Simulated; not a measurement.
# Pt12Hf4, r2SCAN: a self-consistent calculation at fixed positions

Program: an electronic-structure code (development build), plane waves with its own PAW datasets. The cell is strained, with displaced atoms. It was generated, and needn't be a real material.

## Input

Lengths are in Å, energies in eV and positions fractional. Keys for the starting density, mixing and convergence are left out.

```yaml
crystal:
  lattice:
    - [5.310812, -0.066214, 0.010328]
    - [-2.712749, 4.867223, -0.0228]
    - [0.016873, -0.033271, 9.279002]
  atoms:
    - { symbol: Pt, position: [0.557711, 0.060788, 0.010697] }
    - { symbol: Pt, position: [0.478955, 0.512605, 0.506369] }
    - { symbol: Pt, position: [0.965998, 0.490728, 0.007141] }
    - { symbol: Pt, position: [0.461344, 0.973391, 0.472507] }
    - { symbol: Pt, position: [0.522549, 0.521568, 0.018931] }
    - { symbol: Pt, position: [0.006255, 0.507859, 0.488045] }
    - { symbol: Hf, position: [0.267114, 0.5971, 0.233521] }
    - { symbol: Hf, position: [0.644883, 0.302185, 0.751726] }
    - { symbol: Hf, position: [0.999702, 0.012745, 0.990101] }
    - { symbol: Hf, position: [0.982848, 0.031789, 0.488416] }
    - { symbol: Pt, position: [0.799111, 0.646464, 0.243319] }
    - { symbol: Pt, position: [0.197149, 0.85362, 0.799636] }
    - { symbol: Pt, position: [0.331055, 0.14014, 0.233246] }
    - { symbol: Pt, position: [0.157551, 0.387764, 0.728321] }
    - { symbol: Pt, position: [0.866302, 0.141239, 0.260729] }
    - { symbol: Pt, position: [0.682925, 0.847042, 0.745931] }
kpoints:
  mp_grid: { grid: [4, 4, 2], shift: [0.5, 0.0, 0.5] }
magnetization:
  spin_polarized: false
scf:
  occupations: { method: fermi_dirac, width: 0.1394 }
  lower_state_search: "off"
hamiltonian:
  pseudopotentials: { kind: paw }
  xc: r2scan
basis:
  ecutwfc: 500
```

## Result

- Free energy: -213381.8729 eV per cell, -13336.3671 eV per atom (its zero depends on the PAW datasets)
- Energy extrapolated to zero smearing: -213381.7525 eV per cell
- Valence electrons: 320
- k-points at the start of the run: 16
- Spin: not polarised

Electrons near each atom are the smooth valence density's integral over a sphere (radii in Å: Pt 1.40, Hf 1.40). The spheres may overlap, only waves up to 11 Å⁻¹ are summed, and the values aren't ionic charges.

| Atom | Electrons |
|---|---|
| Pt 1 | 17.74 |
| Pt 2 | 17.43 |
| Pt 3 | 17.77 |
| Pt 4 | 17.37 |
| Pt 5 | 17.59 |
| Pt 6 | 17.51 |
| Hf 7 | 24.62 |
| Hf 8 | 24.30 |
| Hf 9 | 24.52 |
| Hf 10 | 24.48 |
| Pt 11 | 17.51 |
| Pt 12 | 17.54 |
| Pt 13 | 17.53 |
| Pt 14 | 17.44 |
| Pt 15 | 17.76 |
| Pt 16 | 17.34 |

Long-wave Fourier components of the smooth valence density, as its integral over the cell times exp(-iG·r), in electrons:

| h k l | d, Å | Re | Im |
|---|---|---|---|
| 0 0 1 | 9.279 | 6.78 | -8.41 |
| 0 1 0 | 4.833 | 3.77 | -11.1 |
| 1 -1 0 | 4.702 | 3.35 | 12.2 |
| 0 0 2 | 4.639 | 2.19 | 2.68 |
| 1 0 0 | 4.607 | 13.6 | 1.52 |
| 0 1 -1 | 4.299 | -6.47 | -6.35 |
| 0 1 1 | 4.274 | 10.2 | 5.86 |
| 1 -1 1 | 4.206 | 8.59 | -22.5 |
| 1 -1 -1 | 4.183 | -12.2 | -8.42 |
| 1 0 -1 | 4.127 | 13.2 | 15.6 |
| 1 0 1 | 4.126 | -14.6 | -1.70 |
| 0 1 -2 | 3.359 | 25.4 | -19.4 |
| 0 1 2 | 3.335 | 16.0 | 20.5 |
| 1 -1 2 | 3.314 | 27.8 | -5.25 |

This state isn't known to be the ground state.
